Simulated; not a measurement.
# Ni6Nb2, r2SCAN: a self-consistent calculation at fixed positions

Program: an electronic-structure code (development build), plane waves with its own PAW datasets. The cell is disordered. It was generated, and needn't be a real material.

## Input

Lengths are in Å, energies in eV and positions fractional. Keys for the starting density, mixing and convergence are left out.

```yaml
crystal:
  lattice:
    - [4.445386, 0.365901, -0.217954]
    - [0.69471, 5.042211, 0.288672]
    - [-0.271091, -0.095567, 4.413406]
  atoms:
    - { symbol: Ni, position: [0.867896, 0.499438, 0.52184] }
    - { symbol: Ni, position: [0.157909, 0.734723, 0.341829] }
    - { symbol: Ni, position: [0.648704, 0.576044, 0.002557] }
    - { symbol: Ni, position: [0.577475, 0.887598, 0.340206] }
    - { symbol: Ni, position: [0.041907, 0.044701, 0.654749] }
    - { symbol: Ni, position: [0.152945, 0.641335, 0.874936] }
    - { symbol: Nb, position: [0.446887, 0.304949, 0.592311] }
    - { symbol: Nb, position: [0.066772, 0.197616, 0.146297] }
kpoints:
  mp_grid: { grid: [4, 4, 4], shift: [0.5, 0.5, 0.0] }
magnetization:
  spin_polarized: false
scf:
  occupations: { method: methfessel_paxton, width: 0.0725 }
  lower_state_search: "off"
hamiltonian:
  pseudopotentials: { kind: paw }
  xc: r2scan
basis:
  ecutwfc: 500
```

## Result

- Free energy: -44194.5008 eV per cell, -5524.3126 eV per atom (its zero depends on the PAW datasets)
- Energy extrapolated to zero smearing: -44194.5013 eV per cell
- Valence electrons: 134
- k-points at the start of the run: 32
- Spin: not polarised

Electrons near each atom are the smooth valence density's integral over a sphere (radii in Å: Ni 1.38, Nb 1.40). The spheres may overlap, only waves up to 11 Å⁻¹ are summed, and the values aren't ionic charges.

| Atom | Electrons |
|---|---|
| Ni 1 | 18.81 |
| Ni 2 | 18.73 |
| Ni 3 | 18.16 |
| Ni 4 | 18.23 |
| Ni 5 | 18.52 |
| Ni 6 | 18.60 |
| Nb 7 | 11.75 |
| Nb 8 | 11.77 |

Long-wave Fourier components of the smooth valence density, as the integral over the cell of the density times exp(-iG·r), in electrons:

| h k l | d, Å | Re | Im |
|---|---|---|---|
| 0 1 0 | 4.973 | -14.6 | 23.0 |
| 0 0 1 | 4.389 | -16.7 | -2.77 |
| 1 0 0 | 4.331 | 19.7 | -5.39 |
| 1 1 0 | 3.689 | 5.56 | -13.1 |
| 0 1 1 | 3.379 | -0.68 | -2.61 |
| 1 0 -1 | 3.286 | -12.0 | -15.3 |
| 0 1 -1 | 3.209 | -27.3 | 13.5 |
| 1 -1 0 | 2.961 | -5.31 | -8.67 |
| 1 1 -1 | 2.917 | 14.6 | -16.4 |
| 1 0 1 | 2.913 | -3.31 | 11.5 |
| 1 1 1 | 2.740 | 2.03 | 10.9 |
| 1 -1 -1 | 2.595 | 0.80 | -5.18 |
| 0 2 0 | 2.487 | 8.91 | -18.5 |
| 1 2 0 | 2.394 | -7.02 | 2.81 |

This state isn't known to be the ground state. Spin polarisation was switched off, and a magnetic state may lie much lower.
